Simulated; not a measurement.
# Li2Ga4Pd2, revPBE +U: a self-consistent calculation at fixed positions

Program: an electronic-structure code (development build), plane waves with its own PAW datasets. The cell is strained, with displaced atoms. It was generated, and needn't be a real material.

## Input

Lengths are in Å, energies in eV and positions fractional. Keys for the starting density, mixing and convergence are left out.

```yaml
crystal:
  lattice:
    - [-2.983063, 5.956032, 3.06375]
    - [3.041986, 0.042951, 3.036771]
    - [3.068895, 3.012912, 0.016041]
  atoms:
    - { symbol: Li, position: [0.995932, 0.97136, 0.997732] }
    - { symbol: Li, position: [0.513506, 0.500835, 0.004084] }
    - { symbol: Ga, position: [0.107139, 0.398507, 0.231234] }
    - { symbol: Ga, position: [0.611428, 0.837869, 0.307718] }
    - { symbol: Ga, position: [0.381717, 0.10357, 0.738974] }
    - { symbol: Ga, position: [0.869402, 0.641166, 0.754751] }
    - { symbol: Pd, position: [0.237442, 0.753683, 0.484418], spin: 1, spin_axis: [-0.97812, -0.13616, -0.15727] }
    - { symbol: Pd, position: [0.725854, 0.258916, 0.504273], spin: 1, spin_axis: [0.79663, -0.30874, 0.51967] }
kpoints:
  mp_grid: { grid: [3, 5, 5], shift: [0.5, 0.5, 0.0] }
magnetization:
  noncollinear: true
  spin_orbit: false
scf:
  occupations: { method: cold, width: 0.0394 }
hamiltonian:
  pseudopotentials: { kind: paw }
  xc: revpbe
  hubbard:
    projectors: all-electron-ortho-atomic
    sites: [{ species: Pd, l: d, u: 3.42, j: 0.69 }]
basis:
  ecutwfc: 420
```

## Result

- Free energy: -29516.7095 eV per cell, -3689.5887 eV per atom (its zero depends on the PAW datasets)
- Energy extrapolated to zero smearing: -29516.7095 eV per cell
- Valence electrons: 94
- k-points at the start of the run: 75
- Spin: spinor wavefunctions, with every site's spin moment under 0.01 μB

Electrons near each atom are the smooth valence density's integral over a sphere (radii in Å: Li 1.40, Ga 1.40, Pd 1.40). The spheres may overlap, only waves up to 11 Å⁻¹ are summed, and the values aren't ionic charges.

| Atom | Electrons |
|---|---|
| Li 1 | 3.15 |
| Li 2 | 3.20 |
| Ga 3 | 12.10 |
| Ga 4 | 12.24 |
| Ga 5 | 12.21 |
| Ga 6 | 12.16 |
| Pd 7 | 17.62 |
| Pd 8 | 17.70 |

Eigenvalues of the Hubbard occupation matrices (spin and orbital together):

- Pd 7 4d: 0.91 0.91 0.92 0.92 0.92 0.92 0.97 0.97 0.97 0.97
- Pd 8 4d: 0.91 0.91 0.92 0.92 0.92 0.92 0.97 0.97 0.97 0.97

Long-wave Fourier components of the smooth valence density, as its integral over the cell times exp(-iG·r), in electrons:

| h k l | d, Å | Re | Im |
|---|---|---|---|
| 1 0 0 | 6.951 | -1.64 | 1.05 |
| 0 1 1 | 3.683 | -1.14 | 2.10 |
| 0 1 0 | 3.640 | -1.63 | 4.67 |
| 1 0 1 | 3.619 | 2.93 | -3.24 |
| 1 1 1 | 3.521 | -21.7 | -2.57 |
| 0 0 1 | 3.496 | -24.6 | -0.28 |
| 2 0 0 | 3.476 | -17.2 | -5.88 |
| 1 -1 0 | 3.455 | -22.9 | -4.70 |
| 1 -1 -1 | 3.040 | -8.78 | -0.18 |
| 1 1 0 | 3.035 | -8.72 | -0.77 |
| 2 0 1 | 2.984 | -9.33 | 4.35 |
| 1 0 -1 | 2.788 | 6.59 | -0.73 |
| 2 1 1 | 2.785 | -2.26 | 0.46 |
| 2 -1 0 | 2.737 | 1.30 | 5.08 |

This state isn't known to be the ground state.
